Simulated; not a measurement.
# La2Ir2Si6, PBE: a self-consistent calculation at fixed positions

Program: an electronic-structure code (development build), plane waves with its own PAW datasets. The cell is a known structure type with other elements put in, at an estimated volume. It was generated, and needn't be a real material.

## Input

Lengths are in Å, energies in eV and positions fractional. Keys for the starting density, mixing and convergence are left out.

```yaml
crystal:
  lattice:
    - [0.0, 4.26878954, 0.0]
    - [8.53757908, 0.0, 0.0]
    - [2.13439527, 2.13439527, -4.87527831]
  atoms:
    - { symbol: La, position: [0.0, 0.0, 0.0] }
    - { symbol: La, position: [0.0, 0.5, 0.0] }
    - { symbol: Ir, position: [0.6636, 0.3318, 0.6728], spin: 1.0 }
    - { symbol: Ir, position: [0.6636, 0.8318, 0.6728], spin: -1.0 }
    - { symbol: Si, position: [0.43307, 0.216535, 0.13386] }
    - { symbol: Si, position: [0.43307, 0.716535, 0.13386] }
    - { symbol: Si, position: [0.75686, 0.12843, 0.48628] }
    - { symbol: Si, position: [0.75686, 0.62843, 0.48628] }
    - { symbol: Si, position: [0.25686, 0.37843, 0.48628] }
    - { symbol: Si, position: [0.25686, 0.87843, 0.48628] }
kpoints:
  mp_grid: { grid: [5, 3, 4], shift: [0.5, 0.5, 0.5] }
magnetization:
  spin_polarized: true
scf:
  occupations: { method: fermi_dirac, width: 0.0125 }
hamiltonian:
  pseudopotentials: { kind: paw }
  xc: pbe
basis:
  ecutwfc: 420
```

## Result

- Free energy: -40193.3558 eV per cell, -4019.3356 eV per atom (its zero depends on the PAW datasets)
- Energy extrapolated to zero smearing: -40193.3544 eV per cell
- Valence electrons: 80
- k-points at the start of the run: 30
- Spin: collinear, with every site's spin moment under 0.01 μB

Electrons near each atom are the smooth valence density's integral over a sphere (radii in Å: La 1.40, Ir 1.40, Si 1.40). The spheres may overlap, only waves up to 11 Å⁻¹ are summed, and the values aren't ionic charges.

| Atom | Electrons |
|---|---|
| La 1 | 8.30 |
| La 2 | 8.30 |
| Ir 3 | 16.61 |
| Ir 4 | 16.61 |
| Si 5 | 3.65 |
| Si 6 | 3.65 |
| Si 7 | 3.71 |
| Si 8 | 3.71 |
| Si 9 | 3.71 |
| Si 10 | 3.71 |

Long-wave Fourier components of the smooth valence density, as its integral over the cell times exp(-iG·r), in electrons:

| h k l | d, Å | Re | Im |
|---|---|---|---|
| 0 0 1 | 4.875 | -4.85 | 19.7 |
| 0 2 1 | 3.910 | -4.55 | -19.6 |
| 1 0 0 | 3.910 | -4.56 | 19.6 |
| 1 0 1 | 3.910 | -4.56 | -19.6 |
| 0 2 0 | 3.910 | -4.55 | 19.6 |
| 1 2 1 | 3.018 | 25.9 | 0.00 |
| 1 -2 0 | 3.018 | 25.9 | 0.00 |
| 0 2 2 | 2.586 | 22.3 | 0.27 |
| 1 0 2 | 2.586 | 22.4 | 0.28 |
| 1 0 -1 | 2.586 | 22.4 | -0.28 |
| 0 2 -1 | 2.586 | 22.3 | -0.28 |
| 1 2 2 | 2.566 | 1.20 | 14.1 |
| 1 -2 -1 | 2.566 | 1.20 | -14.1 |
| 1 -2 1 | 2.566 | 1.20 | 14.1 |

This state isn't known to be the ground state.
